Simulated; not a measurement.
# TbIn, r2SCAN: a self-consistent calculation at fixed positions

Program: an electronic-structure code (development build), plane waves with its own PAW datasets. The cell is a known structure type with other elements put in, at an estimated volume. It was generated, and needn't be a real material.

## Input

Lengths are in Å, energies in eV and positions fractional. Keys for the starting density, mixing and convergence are left out.

```yaml
crystal:
  lattice:
    - [0.0, 3.058749, 3.058749]
    - [3.058749, 0.0, 3.058749]
    - [3.058749, 3.058749, 0.0]
  atoms:
    - { symbol: Tb, position: [0.0, 0.0, 0.0] }
    - { symbol: In, position: [0.5, 0.5, 0.5] }
kpoints:
  mp_grid: { grid: [5, 5, 5], shift: [0.0, 0.0, 0.0] }
magnetization:
  spin_polarized: false
scf:
  occupations: { method: fermi_dirac, width: 0.0578 }
  lower_state_search: standard
hamiltonian:
  pseudopotentials: { kind: paw }
  xc: r2scan
basis:
  ecutwfc: 500
```

## Result

- Free energy: -15563.3086 eV per cell, -7781.6543 eV per atom (its zero depends on the PAW datasets)
- Energy extrapolated to zero smearing: -15563.2712 eV per cell
- Valence electrons: 32
- k-points at the start of the run: 63 (the crystal's symmetry wasn't imposed)
- Spin: not polarised

Electrons near each atom are the smooth valence density's integral over a sphere (radii in Å: Tb 1.40, In 1.40). The spheres may overlap, only waves up to 11 Å⁻¹ are summed, and the values aren't ionic charges.

| Atom | Electrons |
|---|---|
| Tb 1 | 16.77 |
| In 2 | 11.62 |

Long-wave Fourier components of the smooth valence density, as its integral over the cell times exp(-iG·r), in electrons:

| h k l | d, Å | Re | Im |
|---|---|---|---|
| 0 0 1 | 3.532 | 4.30 | 0.00 |
| 0 1 0 | 3.532 | 4.30 | 0.00 |
| 1 0 0 | 3.532 | 4.30 | 0.00 |
| 1 1 1 | 3.532 | 4.30 | 0.00 |
| 0 1 1 | 3.059 | 19.3 | 0.00 |
| 1 0 1 | 3.059 | 19.3 | 0.00 |
| 1 1 0 | 3.059 | 19.3 | 0.00 |
| 0 1 -1 | 2.163 | 13.8 | 0.00 |
| 1 0 -1 | 2.163 | 13.8 | 0.00 |
| 1 1 2 | 2.163 | 13.8 | 0.00 |
| 1 -1 0 | 2.163 | 13.8 | 0.00 |
| 1 2 1 | 2.163 | 13.8 | 0.00 |
| 2 1 1 | 2.163 | 13.8 | 0.00 |
| 0 1 2 | 1.845 | 2.73 | 0.00 |

This state isn't known to be the ground state.
